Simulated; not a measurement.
# Ir4Dy4Si4, PBE: a self-consistent calculation at fixed positions

Program: an electronic-structure code (development build), plane waves with its own PAW datasets. The cell is disordered. It was generated, and needn't be a real material.

## Input

Lengths are in Å, energies in eV and positions fractional. Keys for the starting density, mixing and convergence are left out.

```yaml
crystal:
  lattice:
    - [6.160858, -0.465083, 0.198825]
    - [-0.403696, 6.348276, 0.336117]
    - [0.033195, -0.261675, 5.66629]
  atoms:
    - { symbol: Ir, position: [0.705654, 0.997758, 0.390683] }
    - { symbol: Ir, position: [0.729909, 0.484604, 0.40766] }
    - { symbol: Ir, position: [0.604198, 0.223839, 0.755669] }
    - { symbol: Ir, position: [0.316147, 0.184648, 0.445235] }
    - { symbol: Dy, position: [0.320869, 0.620839, 0.250446] }
    - { symbol: Dy, position: [0.497431, 0.70834, 0.739474] }
    - { symbol: Dy, position: [0.130219, 0.228508, 0.974084] }
    - { symbol: Dy, position: [0.021426, 0.819124, 0.648603] }
    - { symbol: Si, position: [0.054932, 0.411486, 0.574172] }
    - { symbol: Si, position: [0.440762, 0.016316, 0.105062] }
    - { symbol: Si, position: [0.955967, 0.784296, 0.188307] }
    - { symbol: Si, position: [0.764959, 0.971061, 0.977105] }
kpoints:
  mp_grid: { grid: [3, 3, 3], shift: [0.0, 0.5, 0.5] }
magnetization:
  spin_polarized: false
scf:
  occupations: { method: fermi_dirac }
  lower_state_search: "off"
hamiltonian:
  pseudopotentials: { kind: paw }
  xc: pbe
basis:
  ecutwfc: 420
```

## Result

- Free energy: -92692.8288 eV per cell, -7724.4024 eV per atom (its zero depends on the PAW datasets)
- Energy extrapolated to zero smearing: -92691.4704 eV per cell
- Valence electrons: 164
- k-points at the start of the run: 14
- Spin: not polarised

Electrons near each atom are the smooth valence density's integral over a sphere (radii in Å: Ir 1.40, Dy 1.40, Si 1.40). The spheres may overlap, only waves up to 11 Å⁻¹ are summed, and the values aren't ionic charges.

| Atom | Electrons |
|---|---|
| Ir 1 | 16.21 |
| Ir 2 | 16.05 |
| Ir 3 | 16.12 |
| Ir 4 | 16.14 |
| Dy 5 | 18.27 |
| Dy 6 | 18.18 |
| Dy 7 | 18.17 |
| Dy 8 | 18.25 |
| Si 9 | 3.76 |
| Si 10 | 4.18 |
| Si 11 | 3.79 |
| Si 12 | 4.43 |

Long-wave Fourier components of the smooth valence density, as its integral over the cell times exp(-iG·r), in electrons:

| h k l | d, Å | Re | Im |
|---|---|---|---|
| 0 1 0 | 6.310 | 5.00 | -0.33 |
| 1 0 0 | 6.118 | -16.2 | -5.09 |
| 0 0 1 | 5.667 | -27.4 | 6.31 |
| 1 -1 0 | 4.728 | 11.2 | 6.23 |
| 1 0 1 | 4.249 | 1.34 | -16.1 |
| 0 1 1 | 4.242 | -2.43 | -1.23 |
| 0 1 -1 | 4.191 | 2.80 | -20.7 |
| 1 1 0 | 4.120 | 5.00 | 5.99 |
| 1 0 -1 | 4.072 | 15.4 | -16.2 |
| 1 -1 1 | 3.674 | 16.0 | 27.1 |
| 1 -1 -1 | 3.588 | -8.99 | 19.7 |
| 1 1 1 | 3.392 | 0.47 | -8.11 |
| 1 1 -1 | 3.276 | -4.66 | -18.3 |
| 0 2 0 | 3.155 | -26.3 | -20.0 |

This state isn't known to be the ground state.
